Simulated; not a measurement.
# Si2Mg4O8, PBE: a self-consistent calculation at fixed positions

Program: an electronic-structure code (development build), plane waves with its own PAW datasets. The cell is strained, with displaced atoms. It was generated, and needn't be a real material.

## Input

Lengths are in Å, energies in eV and positions fractional. Keys for the starting density, mixing and convergence are left out.

```yaml
crystal:
  lattice:
    - [-0.000101, 3.96718, 3.98326]
    - [3.976986, -0.001472, 3.98463]
    - [3.968901, 3.960465, 0.006614]
  atoms:
    - { symbol: Si, position: [0.116615, 0.118655, 0.125298] }
    - { symbol: Si, position: [0.873929, 0.869, 0.883414] }
    - { symbol: Mg, position: [0.49961, 0.489056, 0.496528] }
    - { symbol: Mg, position: [0.002321, 0.497686, 0.514995] }
    - { symbol: Mg, position: [0.501307, 0.497723, 0.995242] }
    - { symbol: Mg, position: [0.506512, 0.997558, 0.488267] }
    - { symbol: O, position: [0.23127, 0.24727, 0.240025] }
    - { symbol: O, position: [0.221819, 0.753068, 0.761949] }
    - { symbol: O, position: [0.247105, 0.233538, 0.776773] }
    - { symbol: O, position: [0.755203, 0.226314, 0.756941] }
    - { symbol: O, position: [0.777717, 0.243509, 0.239208] }
    - { symbol: O, position: [0.761844, 0.758611, 0.748101] }
    - { symbol: O, position: [0.240296, 0.771966, 0.237777] }
    - { symbol: O, position: [0.75898, 0.770436, 0.22226] }
kpoints:
  mp_grid: { grid: [4, 4, 4], shift: [0.5, 0.5, 0.0] }
magnetization:
  spin_polarized: false
scf:
  occupations: { method: fermi_dirac }
  lower_state_search: "off"
hamiltonian:
  pseudopotentials: { kind: paw }
  xc: pbe
basis:
  ecutwfc: 420
```

## Result

- Free energy: -13523.5561 eV per cell, -965.9683 eV per atom (its zero depends on the PAW datasets)
- Energy extrapolated to zero smearing: -13523.5561 eV per cell
- Valence electrons: 96
- k-points at the start of the run: 32
- Spin: not polarised

Electrons near each atom are the smooth valence density's integral over a sphere (radii in Å: Si 1.40, Mg 1.40, O 0.95). The spheres may overlap, only waves up to 11 Å⁻¹ are summed, and the values aren't ionic charges.

| Atom | Electrons |
|---|---|
| Si 1 | 7.87 |
| Si 2 | 7.67 |
| Mg 3 | 9.90 |
| Mg 4 | 10.00 |
| Mg 5 | 9.94 |
| Mg 6 | 9.95 |
| O 7 | 5.92 |
| O 8 | 5.95 |
| O 9 | 5.96 |
| O 10 | 5.93 |
| O 11 | 5.99 |
| O 12 | 5.94 |
| O 13 | 5.96 |
| O 14 | 5.98 |

Long-wave Fourier components of the smooth valence density, as the integral over the cell of the density times exp(-iG·r), in electrons:

| h k l | d, Å | Re | Im |
|---|---|---|---|
| 0 1 0 | 4.591 | -10.0 | -0.60 |
| 1 0 0 | 4.589 | -9.63 | 0.34 |
| 1 1 1 | 4.589 | 10.6 | -1.00 |
| 0 0 1 | 4.579 | -9.88 | 0.20 |
| 1 1 0 | 3.981 | 0.10 | 1.45 |
| 0 1 1 | 3.973 | 0.07 | -1.12 |
| 1 0 1 | 3.965 | 0.17 | 0.01 |
| 1 2 1 | 2.815 | -1.69 | 2.40 |
| 2 1 1 | 2.811 | -1.97 | 0.16 |
| 1 -1 0 | 2.809 | 1.62 | 0.26 |
| 1 0 -1 | 2.809 | 1.73 | -1.14 |
| 0 1 -1 | 2.807 | 1.81 | 1.58 |
| 1 1 2 | 2.803 | -1.53 | 1.66 |
| 2 2 1 | 2.401 | -15.0 | -0.33 |

This state isn't known to be the ground state.
